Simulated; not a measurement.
# Si2Mo10B4, RPBE: a self-consistent calculation at fixed positions

Program: an electronic-structure code (development build), plane waves with its own PAW datasets. The cell is a slab in vacuum. It was generated, and needn't be a real material.

## Input

Lengths are in Å, energies in eV and positions fractional. Keys for the starting density, mixing and convergence are left out.

```yaml
crystal:
  lattice:
    - [5.805389, 0.0, 0.0]
    - [2.896888, -6.122687, 0.0]
    - [0.0, 0.0, 14.156305]
  atoms:
    - { symbol: Si, position: [0.066582, 0.818707, 0.247952] }
    - { symbol: Si, position: [0.693854, 0.590898, 0.058982] }
    - { symbol: Mo, position: [0.642202, 0.038397, 0.260211] }
    - { symbol: Mo, position: [0.102573, 0.138211, 0.340499] }
    - { symbol: Mo, position: [0.382683, 0.884556, 0.152461] }
    - { symbol: Mo, position: [0.923282, 0.819613, 0.088593] }
    - { symbol: Mo, position: [0.449294, 0.740122, 0.341753] }
    - { symbol: Mo, position: [0.17569, 0.350041, 0.034547] }
    - { symbol: Mo, position: [0.881072, 0.574505, 0.219932] }
    - { symbol: Mo, position: [0.429394, 0.492365, 0.17051] }
    - { symbol: Mo, position: [0.889004, 0.18947, 0.160109] }
    - { symbol: Mo, position: [0.310727, 0.41101, 0.335307] }
    - { symbol: B, position: [0.665109, 0.390162, 0.288799] }
    - { symbol: B, position: [0.246024, 0.258672, 0.203681] }
    - { symbol: B, position: [0.124873, 0.009747, 0.017722] }
    - { symbol: B, position: [0.568357, 0.136009, 0.104857] }
kpoints:
  mp_grid: { grid: [4, 3, 1], shift: [0.5, 0.5, 0.0] }
magnetization:
  spin_polarized: false
scf:
  occupations: { method: methfessel_paxton, width: 0.0571 }
  lower_state_search: "off"
hamiltonian:
  pseudopotentials: { kind: paw }
  xc: rpbe
basis:
  ecutwfc: 420
```

## Result

- Free energy: -51524.8942 eV per cell, -3220.3059 eV per atom (its zero depends on the PAW datasets)
- Energy extrapolated to zero smearing: -51524.8942 eV per cell
- Valence electrons: 160
- k-points at the start of the run: 6
- Spin: not polarised

Electrons near each atom are the smooth valence density's integral over a sphere (radii in Å: Si 1.40, Mo 1.40, B 1.15). The spheres may overlap, only waves up to 11 Å⁻¹ are summed, and the values aren't ionic charges.

| Atom | Electrons |
|---|---|
| Si 1 | 4.58 |
| Si 2 | 3.73 |
| Mo 3 | 13.13 |
| Mo 4 | 12.67 |
| Mo 5 | 13.06 |
| Mo 6 | 12.95 |
| Mo 7 | 12.79 |
| Mo 8 | 12.49 |
| Mo 9 | 13.09 |
| Mo 10 | 13.29 |
| Mo 11 | 13.24 |
| Mo 12 | 13.01 |
| B 13 | 3.25 |
| B 14 | 3.13 |
| B 15 | 2.49 |
| B 16 | 2.99 |

Long-wave Fourier components of the smooth valence density, as its integral over the cell times exp(-iG·r), in electrons:

| h k l | d, Å | Re | Im |
|---|---|---|---|
| 0 0 1 | 14.156 | 35.3 | -119 |
| 0 0 2 | 7.078 | -41.9 | -24.9 |
| 0 1 0 | 6.123 | -1.75 | -5.22 |
| 0 1 1 | 5.620 | -2.36 | 0.98 |
| 0 1 -1 | 5.620 | 2.14 | 0.15 |
| 1 0 0 | 5.248 | 0.39 | -13.8 |
| 1 1 0 | 5.244 | -3.42 | -2.67 |
| 1 0 1 | 4.920 | 7.63 | 9.91 |
| 1 0 -1 | 4.920 | 17.7 | -2.23 |
| 1 1 1 | 4.917 | -8.37 | 5.22 |
| 1 1 -1 | 4.917 | -2.79 | 8.67 |
| 0 0 3 | 4.719 | 6.01 | -3.70 |
| 0 1 2 | 4.631 | 5.41 | -2.42 |
| 0 1 -2 | 4.631 | -6.06 | 1.80 |

This state isn't known to be the ground state.
